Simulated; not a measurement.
# Ga3Rh3La3, revPBE: a self-consistent calculation at fixed positions

Program: an electronic-structure code (development build), plane waves with its own PAW datasets. The cell is a known structure type with other elements put in, at an estimated volume. It was generated, and needn't be a real material.

## Input

Lengths are in Å, energies in eV and positions fractional. Keys for the starting density, mixing and convergence are left out.

```yaml
crystal:
  lattice:
    - [7.532401, 0.0, 0.0]
    - [-3.7662, 6.523255, 0.0]
    - [0.0, 0.0, 4.553922]
  atoms:
    - { symbol: Ga, position: [0.3333, 0.6667, 0.5] }
    - { symbol: Ga, position: [0.6667, 0.3333, 0.5] }
    - { symbol: Ga, position: [0.0, 0.0, 0.0] }
    - { symbol: Rh, position: [0.2415, 0.0, 0.5] }
    - { symbol: Rh, position: [0.7585, 0.7585, 0.5] }
    - { symbol: Rh, position: [0.0, 0.2415, 0.5] }
    - { symbol: La, position: [0.57829, 0.0, 0.0] }
    - { symbol: La, position: [0.42171, 0.42171, 0.0] }
    - { symbol: La, position: [0.0, 0.57829, 0.0] }
kpoints:
  mp_grid: { grid: [3, 3, 4], shift: [0.0, 0.0, 0.0] }
magnetization:
  spin_polarized: false
scf:
  occupations: { method: gaussian, width: 0.0618 }
  lower_state_search: "off"
hamiltonian:
  pseudopotentials: { kind: paw }
  xc: revpbe
basis:
  ecutwfc: 420
```

## Result

- Free energy: -49360.9784 eV per cell, -5484.5532 eV per atom (its zero depends on the PAW datasets)
- Energy extrapolated to zero smearing: -49360.9700 eV per cell
- Valence electrons: 123
- k-points at the start of the run: 12
- Spin: not polarised

Electrons near each atom are the smooth valence density's integral over a sphere (radii in Å: Ga 1.40, Rh 1.40, La 1.40). The spheres may overlap, only waves up to 11 Å⁻¹ are summed, and the values aren't ionic charges.

| Atom | Electrons |
|---|---|
| Ga 1 | 11.97 |
| Ga 2 | 11.97 |
| Ga 3 | 11.86 |
| Rh 4 | 15.92 |
| Rh 5 | 15.92 |
| Rh 6 | 15.92 |
| La 7 | 8.20 |
| La 8 | 8.20 |
| La 9 | 8.20 |

Long-wave Fourier components of the smooth valence density, as the integral over the cell of the density times exp(-iG·r), in electrons:

| h k l | d, Å | Re | Im |
|---|---|---|---|
| 0 1 0 | 6.523 | 10.4 | 0.00 |
| 1 0 0 | 6.523 | 10.4 | 0.00 |
| 1 -1 0 | 6.523 | 10.4 | 0.00 |
| 0 0 1 | 4.554 | -32.1 | 0.00 |
| 1 1 0 | 3.766 | 12.6 | -14.1 |
| 1 -2 0 | 3.766 | 12.6 | -14.1 |
| 2 -1 0 | 3.766 | 12.6 | 14.1 |
| 0 1 1 | 3.734 | 2.19 | 0.00 |
| 0 1 -1 | 3.734 | 2.19 | 0.00 |
| 1 0 1 | 3.734 | 2.19 | 0.00 |
| 1 0 -1 | 3.734 | 2.19 | 0.00 |
| 1 -1 1 | 3.734 | 2.20 | 0.00 |
| 1 -1 -1 | 3.734 | 2.20 | 0.00 |
| 0 2 0 | 3.262 | -1.88 | 0.00 |

This state isn't known to be the ground state.
